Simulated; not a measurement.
# Rb4MoP2, r2SCAN: a self-consistent calculation at fixed positions

Program: an electronic-structure code (development build), plane waves with its own PAW datasets. The cell is a known structure type with other elements put in, then strained and with its atoms displaced. It was generated, and needn't be a real material.

## Input

Lengths are in Å, energies in eV and positions fractional. Keys for the starting density, mixing and convergence are left out.

```yaml
crystal:
  lattice:
    - [3.095966, 5.215446, 0.012958]
    - [-2.779174, 5.032546, -0.162114]
    - [0.172009, -3.552544, 9.195684]
  atoms:
    - { symbol: Rb, position: [0.379409, 0.394775, 0.157091] }
    - { symbol: Rb, position: [0.632874, 0.611178, 0.828631] }
    - { symbol: Mo, position: [0.011575, 0.989146, 0.011168] }
    - { symbol: P, position: [0.094699, 0.071151, 0.264161] }
    - { symbol: P, position: [0.914554, 0.916058, 0.731573] }
    - { symbol: Rb, position: [0.223486, 0.205445, 0.621687] }
    - { symbol: Rb, position: [0.783259, 0.795359, 0.392288] }
kpoints:
  mp_grid: { grid: [4, 4, 2], shift: [0.5, 0.5, 0.0] }
magnetization:
  spin_polarized: false
scf:
  occupations: { method: fermi_dirac }
  lower_state_search: "off"
hamiltonian:
  pseudopotentials: { kind: paw }
  xc: r2scan
basis:
  ecutwfc: 500
```

## Result

- Free energy: -19596.9047 eV per cell, -2799.5578 eV per atom (its zero depends on the PAW datasets)
- Energy extrapolated to zero smearing: -19596.8520 eV per cell
- Valence electrons: 60
- k-points at the start of the run: 16
- Spin: not polarised

Electrons near each atom are the smooth valence density's integral over a sphere (radii in Å: Rb 1.40, Mo 1.40, P 1.39). The spheres may overlap, only waves up to 11 Å⁻¹ are summed, and the values aren't ionic charges.

| Atom | Electrons |
|---|---|
| Rb 1 | 7.48 |
| Rb 2 | 7.48 |
| Mo 3 | 12.32 |
| P 4 | 4.51 |
| P 5 | 4.36 |
| Rb 6 | 7.48 |
| Rb 7 | 7.48 |

Long-wave Fourier components of the smooth valence density, as its integral over the cell times exp(-iG·r), in electrons:

| h k l | d, Å | Re | Im |
|---|---|---|---|
| 0 0 1 | 9.130 | 8.37 | 0.02 |
| 1 0 0 | 5.173 | 11.0 | -0.68 |
| 1 1 -1 | 5.057 | 11.6 | 1.85 |
| 1 0 -1 | 4.823 | 7.22 | -0.67 |
| 0 1 0 | 4.815 | 11.0 | 1.20 |
| 0 1 -1 | 4.759 | 4.45 | 1.00 |
| 1 1 0 | 4.742 | 4.19 | 0.20 |
| 0 0 2 | 4.565 | -0.65 | -2.43 |
| 1 0 1 | 4.235 | 0.48 | -1.82 |
| 1 1 -2 | 4.163 | -1.05 | 3.21 |
| 0 1 1 | 3.889 | 0.59 | -0.69 |
| 0 1 -2 | 3.803 | 24.2 | 1.73 |
| 1 0 -2 | 3.712 | 24.6 | 0.33 |
| 1 1 1 | 3.680 | 23.7 | -1.60 |

This state isn't known to be the ground state.
